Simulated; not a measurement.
# Ag4Y2, PBE: a self-consistent calculation at fixed positions

Program: an electronic-structure code (development build), plane waves with its own PAW datasets. The cell is a known structure type with other elements put in, at an estimated volume. It was generated, and needn't be a real material.

## Input

Lengths are in Å, energies in eV and positions fractional. Keys for the starting density, mixing and convergence are left out.

```yaml
crystal:
  lattice:
    - [-2.336083, 3.736756, 3.96017]
    - [4.672166, 0.0, 0.0]
    - [2.336083, 3.736756, -3.96017]
  atoms:
    - { symbol: Ag, position: [0.214, 0.162, 0.89] }
    - { symbol: Ag, position: [0.61, 0.162, 0.286] }
    - { symbol: Ag, position: [0.786, 0.838, 0.11] }
    - { symbol: Ag, position: [0.39, 0.838, 0.714] }
    - { symbol: "Y", position: [0.796, 0.546, 0.704] }
    - { symbol: "Y", position: [0.204, 0.454, 0.296] }
kpoints:
  mp_grid: { grid: [4, 5, 4], shift: [0.5, 0.0, 0.5] }
magnetization:
  spin_polarized: false
scf:
  occupations: { method: fermi_dirac, width: 0.0184 }
  lower_state_search: "off"
hamiltonian:
  pseudopotentials: { kind: paw }
  xc: pbe
basis:
  ecutwfc: 420
```

## Result

- Free energy: -38061.1902 eV per cell, -6343.5317 eV per atom (its zero depends on the PAW datasets)
- Energy extrapolated to zero smearing: -38061.1876 eV per cell
- Valence electrons: 98
- k-points at the start of the run: 26
- Spin: not polarised

Electrons near each atom are the smooth valence density's integral over a sphere (radii in Å: Ag 1.40, Y 1.40). The spheres may overlap, only waves up to 11 Å⁻¹ are summed, and the values aren't ionic charges.

| Atom | Electrons |
|---|---|
| Ag 1 | 18.15 |
| Ag 2 | 18.15 |
| Ag 3 | 18.15 |
| Ag 4 | 18.15 |
| Y 5 | 8.71 |
| Y 6 | 8.71 |

Long-wave Fourier components of the smooth valence density, as the integral over the cell of the density times exp(-iG·r), in electrons:

| h k l | d, Å | Re | Im |
|---|---|---|---|
| 0 0 1 | 5.436 | 13.4 | 0.00 |
| 1 0 0 | 5.436 | -13.4 | 0.00 |
| 0 1 0 | 4.024 | 18.3 | 0.00 |
| 1 -1 -1 | 4.024 | 18.3 | 0.00 |
| 1 0 -1 | 3.960 | -15.3 | 0.00 |
| 1 0 1 | 3.737 | 33.1 | 0.00 |
| 0 1 -1 | 2.801 | 18.9 | 0.00 |
| 1 1 0 | 2.801 | -18.9 | 0.00 |
| 1 -1 -2 | 2.801 | 18.9 | 0.00 |
| 2 -1 -1 | 2.801 | -18.9 | 0.00 |
| 0 1 2 | 2.738 | 28.5 | 0.00 |
| 1 1 1 | 2.738 | 28.5 | 0.00 |
| 1 -1 1 | 2.738 | 28.5 | 0.00 |
| 2 -1 0 | 2.738 | 28.5 | 0.00 |

This state isn't known to be the ground state.
